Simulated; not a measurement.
# Sc2In2Ag4, PBE: a self-consistent calculation at fixed positions

Program: an electronic-structure code (development build), plane waves with its own PAW datasets. The cell is strained, with displaced atoms. It was generated, and needn't be a real material.

## Input

Lengths are in Å, energies in eV and positions fractional. Keys for the starting density, mixing and convergence are left out.

```yaml
crystal:
  lattice:
    - [-6.997446, 3.310394, 3.531878]
    - [3.564707, 0.039632, 3.624214]
    - [3.49099, 3.181578, 0.113349]
  atoms:
    - { symbol: Sc, position: [0.245489, 0.745216, 0.749186] }
    - { symbol: Sc, position: [0.752238, 0.259148, 0.239057] }
    - { symbol: In, position: [0.007849, 0.999112, 0.017984] }
    - { symbol: In, position: [0.498997, 0.486881, 0.505167] }
    - { symbol: Ag, position: [0.123338, 0.355662, 0.383813] }
    - { symbol: Ag, position: [0.619099, 0.87243, 0.881241] }
    - { symbol: Ag, position: [0.370874, 0.137681, 0.114993] }
    - { symbol: Ag, position: [0.867827, 0.616184, 0.6189] }
kpoints:
  mp_grid: { grid: [3, 4, 5], shift: [0.0, 0.5, 0.0] }
magnetization:
  spin_polarized: false
scf:
  occupations: { method: gaussian, width: 0.0121 }
  lower_state_search: "off"
hamiltonian:
  pseudopotentials: { kind: paw }
  xc: pbe
basis:
  ecutwfc: 420
```

## Result

- Free energy: -45831.8553 eV per cell, -5728.9819 eV per atom (its zero depends on the PAW datasets)
- Energy extrapolated to zero smearing: -45831.8553 eV per cell
- Valence electrons: 124
- k-points at the start of the run: 30
- Spin: not polarised

Electrons near each atom are the smooth valence density's integral over a sphere (radii in Å: Sc 1.40, In 1.40, Ag 1.40). The spheres may overlap, only waves up to 11 Å⁻¹ are summed, and the values aren't ionic charges.

| Atom | Electrons |
|---|---|
| Sc 1 | 9.45 |
| Sc 2 | 9.43 |
| In 3 | 11.50 |
| In 4 | 11.50 |
| Ag 5 | 18.13 |
| Ag 6 | 18.10 |
| Ag 7 | 18.12 |
| Ag 8 | 18.12 |

Long-wave Fourier components of the smooth valence density, as the integral over the cell of the density times exp(-iG·r), in electrons:

| h k l | d, Å | Re | Im |
|---|---|---|---|
| 1 0 0 | 7.955 | -0.17 | -0.77 |
| 0 1 0 | 4.245 | -0.93 | -3.23 |
| 1 -1 -1 | 4.234 | -0.42 | 3.23 |
| 0 1 1 | 4.013 | 3.70 | -0.87 |
| 2 0 0 | 3.978 | 2.51 | -1.06 |
| 1 -1 0 | 3.950 | 5.94 | -1.55 |
| 0 0 1 | 3.869 | 0.52 | -0.27 |
| 1 0 -1 | 3.844 | 0.67 | 1.33 |
| 1 1 0 | 3.570 | -24.5 | -2.98 |
| 2 -1 -1 | 3.512 | -24.5 | -2.01 |
| 1 0 1 | 3.202 | -23.8 | -2.56 |
| 1 1 1 | 3.162 | -0.02 | 0.16 |
| 2 0 -1 | 3.160 | -0.03 | 0.07 |
| 2 -1 0 | 3.096 | 0.60 | -2.71 |

This state isn't known to be the ground state.
